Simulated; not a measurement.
# Ga2F6, PBE: a self-consistent calculation at fixed positions

Program: an electronic-structure code (development build), plane waves with its own PAW datasets. The cell is strained, with displaced atoms. It was generated, and needn't be a real material.

## Input

Lengths are in Å, energies in eV and positions fractional. Keys for the starting density, mixing and convergence are left out.

```yaml
crystal:
  lattice:
    - [5.085307, 0.004565, -0.01377]
    - [-2.5387, 4.371822, -0.011147]
    - [-2.553232, 1.437763, 4.359793]
  atoms:
    - { symbol: Ga, position: [0.026475, 0.002478, 0.00378] }
    - { symbol: Ga, position: [0.489196, 0.521818, 0.455908] }
    - { symbol: F, position: [0.184096, 0.669206, 0.260238] }
    - { symbol: F, position: [0.372655, 0.267896, 0.223252] }
    - { symbol: F, position: [0.723081, 0.868969, 0.202265] }
    - { symbol: F, position: [0.884302, 0.356612, 0.770385] }
    - { symbol: F, position: [0.661159, 0.759438, 0.771057] }
    - { symbol: F, position: [0.240188, 0.105552, 0.776428] }
kpoints:
  mp_grid: { grid: [4, 4, 4], shift: [0.5, 0.0, 0.5] }
magnetization:
  spin_polarized: false
scf:
  occupations: { method: fermi_dirac }
  lower_state_search: "off"
hamiltonian:
  pseudopotentials: { kind: paw }
  xc: pbe
basis:
  ecutwfc: 420
```

## Result

- Free energy: -12418.8270 eV per cell, -1552.3534 eV per atom (its zero depends on the PAW datasets)
- Energy extrapolated to zero smearing: -12418.8270 eV per cell
- Valence electrons: 68
- k-points at the start of the run: 32
- Spin: not polarised

Electrons near each atom are the smooth valence density's integral over a sphere (radii in Å: Ga 1.40, F 0.96). The spheres may overlap, only waves up to 11 Å⁻¹ are summed, and the values aren't ionic charges.

| Atom | Electrons |
|---|---|
| Ga 1 | 13.92 |
| Ga 2 | 13.02 |
| F 3 | 6.86 |
| F 4 | 6.78 |
| F 5 | 6.76 |
| F 6 | 6.73 |
| F 7 | 6.75 |
| F 8 | 6.79 |

Long-wave Fourier components of the smooth valence density, as its integral over the cell times exp(-iG·r), in electrons:

| h k l | d, Å | Re | Im |
|---|---|---|---|
| 0 0 1 | 4.359 | 5.63 | -2.74 |
| 1 -1 -1 | 4.165 | 1.38 | -0.65 |
| 1 0 0 | 4.159 | -1.22 | -3.13 |
| 0 1 0 | 4.158 | 2.06 | 2.54 |
| 1 0 -1 | 3.665 | 25.2 | -6.20 |
| 1 -1 0 | 3.646 | 24.3 | 2.21 |
| 0 1 1 | 3.622 | 26.6 | 1.50 |
| 0 1 -1 | 2.629 | 12.3 | -4.57 |
| 1 -1 -2 | 2.623 | 10.9 | -1.92 |
| 1 0 1 | 2.613 | 9.11 | 6.24 |
| 2 -1 -1 | 2.543 | 1.93 | -1.23 |
| 1 1 0 | 2.531 | 5.06 | -2.99 |
| 1 -2 -1 | 2.528 | 1.82 | -1.18 |
| 1 0 -2 | 2.257 | -0.27 | 1.85 |

This state isn't known to be the ground state.
